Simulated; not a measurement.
# Sn3Dy3Pt3, PBE: a self-consistent calculation at fixed positions

Program: an electronic-structure code (development build), plane waves with its own PAW datasets. The cell is a known structure type with other elements put in, at an estimated volume. It was generated, and needn't be a real material.

## Input

Lengths are in Å, energies in eV and positions fractional. Keys for the starting density, mixing and convergence are left out.

```yaml
crystal:
  lattice:
    - [3.77621, 6.540585, 0.0]
    - [-3.77621, 6.540585, 0.0]
    - [0.0, 0.0, 3.835992]
  atoms:
    - { symbol: Sn, position: [0.245, 0.755, 0.0] }
    - { symbol: Sn, position: [0.755, 0.0, 0.0] }
    - { symbol: Sn, position: [0.0, 0.245, 0.0] }
    - { symbol: Dy, position: [0.585, 0.415, 0.5] }
    - { symbol: Dy, position: [0.415, 0.0, 0.5] }
    - { symbol: Dy, position: [0.0, 0.585, 0.5] }
    - { symbol: Pt, position: [0.3333, 0.3334, 0.0] }
    - { symbol: Pt, position: [0.6667, 0.6666, 0.0] }
    - { symbol: Pt, position: [0.0, 0.0, 0.5] }
kpoints:
  mp_grid: { grid: [3, 3, 5], shift: [0.0, 0.0, 0.5] }
magnetization:
  spin_polarized: false
scf:
  occupations: { method: gaussian, width: 0.0349 }
  lower_state_search: "off"
hamiltonian:
  pseudopotentials: { kind: paw }
  xc: pbe
basis:
  ecutwfc: 420
```

## Result

- Free energy: -87454.3135 eV per cell, -9717.1459 eV per atom (its zero depends on the PAW datasets)
- Energy extrapolated to zero smearing: -87454.2643 eV per cell
- Valence electrons: 156
- k-points at the start of the run: 12
- Spin: not polarised

Electrons near each atom are the smooth valence density's integral over a sphere (radii in Å: Sn 1.40, Dy 1.40, Pt 1.40). The spheres may overlap, only waves up to 11 Å⁻¹ are summed, and the values aren't ionic charges.

| Atom | Electrons |
|---|---|
| Sn 1 | 12.44 |
| Sn 2 | 12.44 |
| Sn 3 | 12.44 |
| Dy 4 | 17.97 |
| Dy 5 | 17.97 |
| Dy 6 | 17.97 |
| Pt 7 | 17.03 |
| Pt 8 | 17.03 |
| Pt 9 | 17.30 |

Long-wave Fourier components of the smooth valence density, as its integral over the cell times exp(-iG·r), in electrons:

| h k l | d, Å | Re | Im |
|---|---|---|---|
| 0 1 0 | 6.541 | 0.12 | 0.00 |
| 1 1 0 | 6.541 | 0.14 | 0.00 |
| 1 0 0 | 6.541 | 0.14 | 0.00 |
| 0 0 1 | 3.836 | -1.61 | 0.00 |
| 1 2 0 | 3.776 | 11.8 | -8.96 |
| 1 -1 0 | 3.776 | 11.8 | -8.96 |
| 2 1 0 | 3.776 | 11.8 | 8.96 |
| 0 1 1 | 3.309 | -4.61 | 0.00 |
| 0 1 -1 | 3.309 | -4.61 | 0.00 |
| 1 0 1 | 3.309 | -4.60 | 0.00 |
| 1 0 -1 | 3.309 | -4.60 | 0.00 |
| 1 1 1 | 3.309 | -4.60 | 0.00 |
| 1 1 -1 | 3.309 | -4.60 | 0.00 |
| 0 2 0 | 3.270 | 17.6 | 0.00 |

A later search on this cell and these settings reached a state 3.9 meV per atom lower, so the state above isn't the ground state.
